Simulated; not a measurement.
# Nb3Al12, r2SCAN: a self-consistent calculation at fixed positions

Program: an electronic-structure code (development build), plane waves with its own PAW datasets. The cell is a known structure type with other elements put in, then strained and with its atoms displaced. It was generated, and needn't be a real material.

## Input

Lengths are in Å, energies in eV and positions fractional. Keys for the starting density, mixing and convergence are left out.

```yaml
crystal:
  lattice:
    - [5.376606, -0.147885, -0.016261]
    - [2.937957, -9.11794, 0.051517]
    - [0.973714, 0.008096, -5.219695]
  atoms:
    - { symbol: Nb, position: [0.265825, 0.267153, 0.196053] }
    - { symbol: Nb, position: [0.550054, 0.729253, 0.183165] }
    - { symbol: Al, position: [0.256021, 0.994529, 0.999927] }
    - { symbol: Nb, position: [0.764732, 0.998957, 0.854043] }
    - { symbol: Al, position: [0.645752, 0.00896, 0.356394] }
    - { symbol: Al, position: [0.801696, 0.228916, 0.056423] }
    - { symbol: Al, position: [0.045515, 0.758312, 0.074192] }
    - { symbol: Al, position: [0.463775, 0.240375, 0.652648] }
    - { symbol: Al, position: [0.698207, 0.75073, 0.661199] }
    - { symbol: Al, position: [0.042066, 0.130063, 0.540185] }
    - { symbol: Al, position: [0.161982, 0.845434, 0.553121] }
    - { symbol: Al, position: [0.84237, 0.465522, 0.428524] }
    - { symbol: Al, position: [0.314167, 0.525777, 0.411304] }
    - { symbol: Al, position: [0.001326, 0.496367, 0.910388] }
    - { symbol: Al, position: [0.457066, 0.504023, 0.909683] }
kpoints:
  mp_grid: { grid: [4, 2, 4], shift: [0.5, 0.5, 0.5] }
magnetization:
  spin_polarized: false
scf:
  occupations: { method: fermi_dirac }
  lower_state_search: "off"
hamiltonian:
  pseudopotentials: { kind: paw }
  xc: r2scan
basis:
  ecutwfc: 500
```

## Result

- Free energy: -20177.5705 eV per cell, -1345.1714 eV per atom (its zero depends on the PAW datasets)
- Energy extrapolated to zero smearing: -20177.4531 eV per cell
- Valence electrons: 75
- k-points at the start of the run: 16
- Spin: not polarised

Electrons near each atom are the smooth valence density's integral over a sphere (radii in Å: Nb 1.40, Al 1.40). The spheres may overlap, only waves up to 11 Å⁻¹ are summed, and the values aren't ionic charges.

| Atom | Electrons |
|---|---|
| Nb 1 | 11.52 |
| Nb 2 | 11.47 |
| Al 3 | 2.18 |
| Nb 4 | 11.73 |
| Al 5 | 2.22 |
| Al 6 | 2.22 |
| Al 7 | 2.25 |
| Al 8 | 2.18 |
| Al 9 | 2.12 |
| Al 10 | 2.30 |
| Al 11 | 2.36 |
| Al 12 | 2.18 |
| Al 13 | 2.15 |
| Al 14 | 2.21 |
| Al 15 | 2.21 |

Long-wave Fourier components of the smooth valence density, as its integral over the cell times exp(-iG·r), in electrons:

| h k l | d, Å | Re | Im |
|---|---|---|---|
| 0 1 0 | 9.033 | 8.02 | 0.12 |
| 0 0 1 | 5.216 | 12.4 | -9.67 |
| 1 1 0 | 5.144 | -9.06 | 3.03 |
| 1 0 0 | 4.989 | -7.94 | 2.64 |
| 0 1 -1 | 4.544 | 4.52 | -8.24 |
| 0 2 0 | 4.517 | -6.88 | -0.71 |
| 0 1 1 | 4.491 | 3.50 | 9.88 |
| 1 2 0 | 4.085 | 12.1 | 15.4 |
| 1 1 1 | 4.040 | -15.0 | 12.0 |
| 1 0 1 | 3.982 | -14.6 | 11.4 |
| 1 -1 0 | 3.862 | 12.4 | 15.3 |
| 1 2 1 | 3.451 | 4.88 | -1.76 |
| 0 2 -1 | 3.438 | -0.26 | -19.3 |
| 0 2 1 | 3.392 | -1.03 | 18.7 |

This state isn't known to be the ground state.
